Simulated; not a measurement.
# ZrAu2, r2SCAN: a self-consistent calculation at fixed positions

Program: an electronic-structure code (development build), plane waves with its own PAW datasets. The cell is a crystal's, with a point defect. It was generated, and needn't be a real material.

## Input

Lengths are in Å, energies in eV and positions fractional. Keys for the starting density, mixing and convergence are left out.

```yaml
crystal:
  lattice:
    - [0.024531, 3.327909, 3.357644]
    - [3.375216, -0.021939, 3.404114]
    - [3.339055, 3.338218, 0.014222]
  atoms:
    - { symbol: Zr, position: [0.494699, 0.492518, 0.506875] }
    - { symbol: Au, position: [0.256614, 0.239194, 0.240895] }
    - { symbol: Au, position: [0.745274, 0.74943, 0.750332] }
kpoints:
  mp_grid: { grid: [5, 5, 5], shift: [0.0, 0.5, 0.0] }
magnetization:
  spin_polarized: false
scf:
  occupations: { method: fermi_dirac }
  lower_state_search: "off"
hamiltonian:
  pseudopotentials: { kind: paw }
  xc: r2scan
basis:
  ecutwfc: 500
```

## Result

- Free energy: -30522.5864 eV per cell, -10174.1955 eV per atom (its zero depends on the PAW datasets)
- Energy extrapolated to zero smearing: -30522.5498 eV per cell
- Valence electrons: 50
- k-points at the start of the run: 63
- Spin: not polarised

Electrons near each atom are the smooth valence density's integral over a sphere (radii in Å: Zr 1.40, Au 1.40). The spheres may overlap, only waves up to 11 Å⁻¹ are summed, and the values aren't ionic charges.

| Atom | Electrons |
|---|---|
| Zr 1 | 9.79 |
| Au 2 | 17.84 |
| Au 3 | 17.84 |

Long-wave Fourier components of the smooth valence density, as the integral over the cell of the density times exp(-iG·r), in electrons:

| h k l | d, Å | Re | Im |
|---|---|---|---|
| 0 1 0 | 3.913 | -6.53 | -0.32 |
| 1 1 1 | 3.879 | -8.12 | -0.32 |
| 0 0 1 | 3.857 | -6.51 | 0.34 |
| 1 0 0 | 3.842 | -8.32 | -0.24 |
| 1 1 0 | 3.373 | -19.2 | -0.23 |
| 0 1 1 | 3.344 | -18.9 | -1.60 |
| 1 0 1 | 3.344 | -19.0 | -0.62 |
| 1 2 1 | 2.397 | 22.6 | 2.07 |
| 0 1 -1 | 2.386 | 22.6 | 0.54 |
| 1 -1 0 | 2.369 | 22.4 | -0.81 |
| 2 1 1 | 2.364 | 22.3 | 1.23 |
| 1 1 2 | 2.361 | 22.2 | 1.51 |
| 1 0 -1 | 2.354 | 22.2 | -0.28 |
| 1 2 0 | 2.047 | -3.63 | -0.45 |

This state isn't known to be the ground state.
